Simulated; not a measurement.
# B2As2Nb2, r2SCAN: a self-consistent calculation at fixed positions

Program: an electronic-structure code (development build), plane waves with its own PAW datasets. The cell is a known structure type with other elements put in, at an estimated volume. It was generated, and needn't be a real material.

## Input

Lengths are in Å, energies in eV and positions fractional. Keys for the starting density, mixing and convergence are left out.

```yaml
crystal:
  lattice:
    - [3.272625, 0.0, 0.0]
    - [0.0, 3.272625, 0.0]
    - [0.0, 0.0, 7.348675]
  atoms:
    - { symbol: B, position: [0.0, 0.0, 0.0] }
    - { symbol: B, position: [0.5, 0.5, 0.0] }
    - { symbol: As, position: [0.5, 0.0, 0.609] }
    - { symbol: As, position: [0.0, 0.5, 0.391] }
    - { symbol: Nb, position: [0.5, 0.0, 0.256] }
    - { symbol: Nb, position: [0.0, 0.5, 0.744] }
kpoints:
  mp_grid: { grid: [6, 6, 3], shift: [0.5, 0.5, 0.0] }
magnetization:
  spin_polarized: false
scf:
  occupations: { method: fermi_dirac }
  lower_state_search: "off"
hamiltonian:
  pseudopotentials: { kind: paw }
  xc: r2scan
basis:
  ecutwfc: 500
```

## Result

- Free energy: -19169.6277 eV per cell, -3194.9380 eV per atom (its zero depends on the PAW datasets)
- Energy extrapolated to zero smearing: -19169.5926 eV per cell
- Valence electrons: 62
- k-points at the start of the run: 12
- Spin: not polarised

Electrons near each atom are the smooth valence density's integral over a sphere (radii in Å: B 1.15, As 1.40, Nb 1.40). The spheres may overlap, only waves up to 11 Å⁻¹ are summed, and the values aren't ionic charges.

| Atom | Electrons |
|---|---|
| B 1 | 2.56 |
| B 2 | 2.56 |
| As 3 | 14.74 |
| As 4 | 14.74 |
| Nb 5 | 11.73 |
| Nb 6 | 11.73 |

Long-wave Fourier components of the smooth valence density, as its integral over the cell times exp(-iG·r), in electrons:

| h k l | d, Å | Re | Im |
|---|---|---|---|
| 0 0 1 | 7.349 | -17.0 | 0.00 |
| 0 0 2 | 3.674 | -8.50 | 0.00 |
| 0 1 1 | 2.990 | 0.00 | -0.79 |
| 0 1 -1 | 2.990 | 0.00 | 0.79 |
| 1 0 1 | 2.990 | 0.00 | 0.79 |
| 1 0 -1 | 2.990 | 0.00 | -0.79 |
| 0 0 3 | 2.450 | 11.0 | 0.00 |
| 0 1 2 | 2.444 | 0.00 | -16.1 |
| 0 1 -2 | 2.444 | 0.00 | 16.1 |
| 1 0 2 | 2.444 | 0.00 | 16.1 |
| 1 0 -2 | 2.444 | 0.00 | -16.1 |
| 1 1 0 | 2.314 | -24.5 | 0.00 |
| 1 -1 0 | 2.314 | -24.5 | 0.00 |
| 1 1 1 | 2.207 | 13.9 | 0.00 |

This state isn't known to be the ground state.
